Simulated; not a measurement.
# GeCu2Se4Cd, PBE: a self-consistent calculation at fixed positions

Program: an electronic-structure code (development build), plane waves with its own PAW datasets. The cell is a slab in vacuum. It was generated, and needn't be a real material.

## Input

Lengths are in Å, energies in eV and positions fractional. Keys for the starting density, mixing and convergence are left out.

```yaml
crystal:
  lattice:
    - [6.724532, 0.0, 0.0]
    - [2.56082, -5.095372, 0.0]
    - [0.0, 0.0, 21.47471456]
  atoms:
    - { symbol: Ge, position: [0.357582, 0.335204, 0.5897152] }
    - { symbol: Cu, position: [0.768759, 0.578309, 0.50580696] }
    - { symbol: Cu, position: [0.542379, 0.273445, 0.39581434] }
    - { symbol: Se, position: [0.030853, 0.325186, 0.56370347] }
    - { symbol: Se, position: [0.657306, 0.926738, 0.60418566] }
    - { symbol: Se, position: [0.815534, 0.798672, 0.42778027] }
    - { symbol: Se, position: [0.483137, 0.490353, 0.48600061] }
    - { symbol: Cd, position: [0.182575, 0.936675, 0.46688288] }
kpoints:
  mp_grid: { grid: [3, 4, 1], shift: [0.5, 0.5, 0.0] }
magnetization:
  spin_polarized: false
scf:
  occupations: { method: fermi_dirac }
  lower_state_search: "off"
hamiltonian:
  pseudopotentials: { kind: paw }
  xc: pbe
efield:
  axis: 3
  dipole_correction: true
  amplitude: 0.054
basis:
  ecutwfc: 420
```

## Result

- Free energy: -47673.9690 eV per cell, -5959.2461 eV per atom (its zero depends on the PAW datasets)
- Energy extrapolated to zero smearing: -47673.9212 eV per cell
- Valence electrons: 136
- k-points at the start of the run: 6
- Spin: not polarised

Electrons near each atom are the smooth valence density's integral over a sphere (radii in Å: Ge 1.40, Cu 1.40, Se 1.40, Cd 1.40). The spheres may overlap, only waves up to 11 Å⁻¹ are summed, and the values aren't ionic charges.

| Atom | Electrons |
|---|---|
| Ge 1 | 12.89 |
| Cu 2 | 19.11 |
| Cu 3 | 18.28 |
| Se 4 | 15.24 |
| Se 5 | 14.87 |
| Se 6 | 15.00 |
| Se 7 | 15.25 |
| Cd 8 | 18.60 |

Long-wave Fourier components of the smooth valence density, as its integral over the cell times exp(-iG·r), in electrons:

| h k l | d, Å | Re | Im |
|---|---|---|---|
| 0 0 1 | 21.475 | -122 | 0.03 |
| 0 0 2 | 10.737 | 86.1 | 1.03 |
| 0 0 3 | 7.158 | -41.4 | -3.56 |
| 1 0 0 | 6.008 | -17.6 | 17.3 |
| 1 0 1 | 5.786 | 16.5 | -10.4 |
| 1 0 -1 | 5.786 | 9.59 | -18.5 |
| 0 0 4 | 5.369 | 3.36 | 7.07 |
| 1 0 2 | 5.243 | -7.55 | 0.57 |
| 1 0 -2 | 5.243 | 4.08 | 14.2 |
| 1 1 0 | 5.207 | -12.0 | 8.76 |
| 0 1 0 | 5.095 | -11.3 | -6.07 |
| 1 1 1 | 5.061 | 14.7 | -18.9 |
| 1 1 -1 | 5.061 | 2.90 | 13.9 |
| 0 1 1 | 4.958 | 15.6 | 1.89 |

This state isn't known to be the ground state.
